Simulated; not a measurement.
# P, PBE: a self-consistent calculation at fixed positions

Program: an electronic-structure code (development build), plane waves with its own PAW datasets. The system is an isolated atom, molecule or cluster in a periodic box.

## Input

Lengths are in Å, energies in eV and positions fractional. Keys for the starting density, mixing and convergence are left out.

```yaml
crystal:
  lattice:
    - [9.699795, 0.0, 0.0]
    - [0.0, 9.282028, 0.0]
    - [0.0, 0.0, 9.238647]
  atoms:
    - { symbol: P, position: [0.587444, 0.055123, 0.268748] }
kpoints:
  mp_grid: { grid: [1, 1, 1], shift: [0.0, 0.0, 0.0] }
magnetization:
  spin_polarized: false
scf:
  occupations: { method: fermi_dirac }
  lower_state_search: "off"
hamiltonian:
  pseudopotentials: { kind: paw }
  xc: pbe
basis:
  ecutwfc: 420
```

## Result

- Free energy: -750.7396 eV per cell, -750.7396 eV per atom (its zero depends on the PAW datasets)
- Energy extrapolated to zero smearing: -750.5317 eV per cell
- Valence electrons: 5
- k-points at the start of the run: 1
- Spin: not polarised

Electrons near each atom are the smooth valence density's integral over a sphere (radii in Å: P 1.39). The spheres may overlap, only waves up to 11 Å⁻¹ are summed, and the values aren't ionic charges.

| Atom | Electrons |
|---|---|
| P 1 | 3.69 |

Long-wave Fourier components of the smooth valence density, as its integral over the cell times exp(-iG·r), in electrons:

| h k l | d, Å | Re | Im |
|---|---|---|---|
| 1 0 0 | 9.700 | -3.81 | 2.34 |
| 0 1 0 | 9.282 | 4.16 | -1.50 |
| 0 0 1 | 9.239 | -0.52 | -4.39 |
| 1 1 0 | 6.706 | -2.48 | 3.10 |
| 1 -1 0 | 6.706 | -3.88 | 0.80 |
| 1 0 1 | 6.690 | 2.45 | 3.11 |
| 1 0 -1 | 6.690 | -1.66 | -3.60 |
| 0 1 1 | 6.548 | -1.76 | -3.51 |
| 0 1 -1 | 6.548 | 0.89 | 3.82 |
| 1 1 1 | 5.427 | 2.99 | 1.86 |
| 1 1 -1 | 5.427 | -2.47 | -2.51 |
| 1 -1 1 | 5.427 | 1.11 | 3.34 |
| 1 -1 -1 | 5.427 | -0.30 | -3.51 |
| 2 0 0 | 4.850 | 1.47 | -2.88 |

This state isn't known to be the ground state.
